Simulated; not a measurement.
# Ba2Mg2F8, a composed functional: a self-consistent calculation at fixed positions

Program: an electronic-structure code (development build), plane waves with its own PAW datasets. The cell matches entry 2104448 of the Crystallography Open Database, at 1.049 times its volume per atom.

## Input

Lengths are in Å, energies in eV and positions fractional. Keys for the starting density, mixing and convergence are left out.

```yaml
crystal:
  lattice:
    - [2.0925694, 7.347413, 0.0]
    - [2.0925694, -7.347413, 0.0]
    - [0.0, 0.0, -5.90482543]
  atoms:
    - { symbol: Ba, position: [0.85147, 0.14853, 0.4637] }
    - { symbol: Ba, position: [0.14853, 0.85147, 0.9637] }
    - { symbol: Mg, position: [0.4135, 0.5865, 0.0] }
    - { symbol: Mg, position: [0.5865, 0.4135, 0.5] }
    - { symbol: F, position: [0.3064, 0.6936, 0.197] }
    - { symbol: F, position: [0.6936, 0.3064, 0.697] }
    - { symbol: F, position: [0.3344, 0.6656, 0.7394] }
    - { symbol: F, position: [0.6656, 0.3344, 0.2394] }
    - { symbol: F, position: [0.4727, 0.5273, 0.3082] }
    - { symbol: F, position: [0.5273, 0.4727, 0.8082] }
    - { symbol: F, position: [0.9219, 0.0781, 0.0101] }
    - { symbol: F, position: [0.0781, 0.9219, 0.5101] }
kpoints:
  mp_grid: { grid: [5, 5, 3], shift: [0.5, 0.5, 0.0] }
magnetization:
  spin_polarized: false
scf:
  occupations: { method: gaussian, width: 0.0113 }
  lower_state_search: "off"
hamiltonian:
  pseudopotentials: { kind: paw }
  xc: { exchange: { rpw86: 0.29, rpbe: 0.71 }, correlation: vwn5 }
basis:
  ecutwfc: 420
```

## Result

- Free energy: -22550.8163 eV per cell, -1879.2347 eV per atom (its zero depends on the PAW datasets)
- Energy extrapolated to zero smearing: -22550.8163 eV per cell
- Valence electrons: 96
- k-points at the start of the run: 18
- Spin: not polarised

Electrons near each atom are the smooth valence density's integral over a sphere (radii in Å: Ba 1.40, Mg 1.40, F 0.96). The spheres may overlap, only waves up to 11 Å⁻¹ are summed, and the values aren't ionic charges.

| Atom | Electrons |
|---|---|
| Ba 1 | 7.34 |
| Ba 2 | 7.34 |
| Mg 3 | 9.75 |
| Mg 4 | 9.75 |
| F 5 | 6.78 |
| F 6 | 6.78 |
| F 7 | 6.77 |
| F 8 | 6.77 |
| F 9 | 6.78 |
| F 10 | 6.78 |
| F 11 | 6.75 |
| F 12 | 6.75 |

Long-wave Fourier components of the smooth valence density, as its integral over the cell times exp(-iG·r), in electrons:

| h k l | d, Å | Re | Im |
|---|---|---|---|
| 1 -1 0 | 7.347 | 7.19 | 0.00 |
| 1 -1 1 | 4.603 | 4.03 | 14.6 |
| 1 -1 -1 | 4.603 | -4.03 | 14.6 |
| 0 1 0 | 4.025 | -19.2 | 0.00 |
| 1 0 0 | 4.025 | -19.2 | 0.00 |
| 2 -2 0 | 3.674 | -16.3 | 0.00 |
| 0 1 1 | 3.326 | 0.32 | 10.8 |
| 0 1 -1 | 3.326 | -0.32 | 10.8 |
| 1 0 1 | 3.326 | -0.32 | -10.8 |
| 1 0 -1 | 3.326 | 0.32 | -10.8 |
| 1 -2 0 | 3.182 | 6.32 | 0.00 |
| 2 -1 0 | 3.182 | 6.32 | 0.00 |
| 2 -2 1 | 3.119 | 5.55 | 20.8 |
| 2 -2 -1 | 3.119 | -5.55 | 20.8 |

This state isn't known to be the ground state.
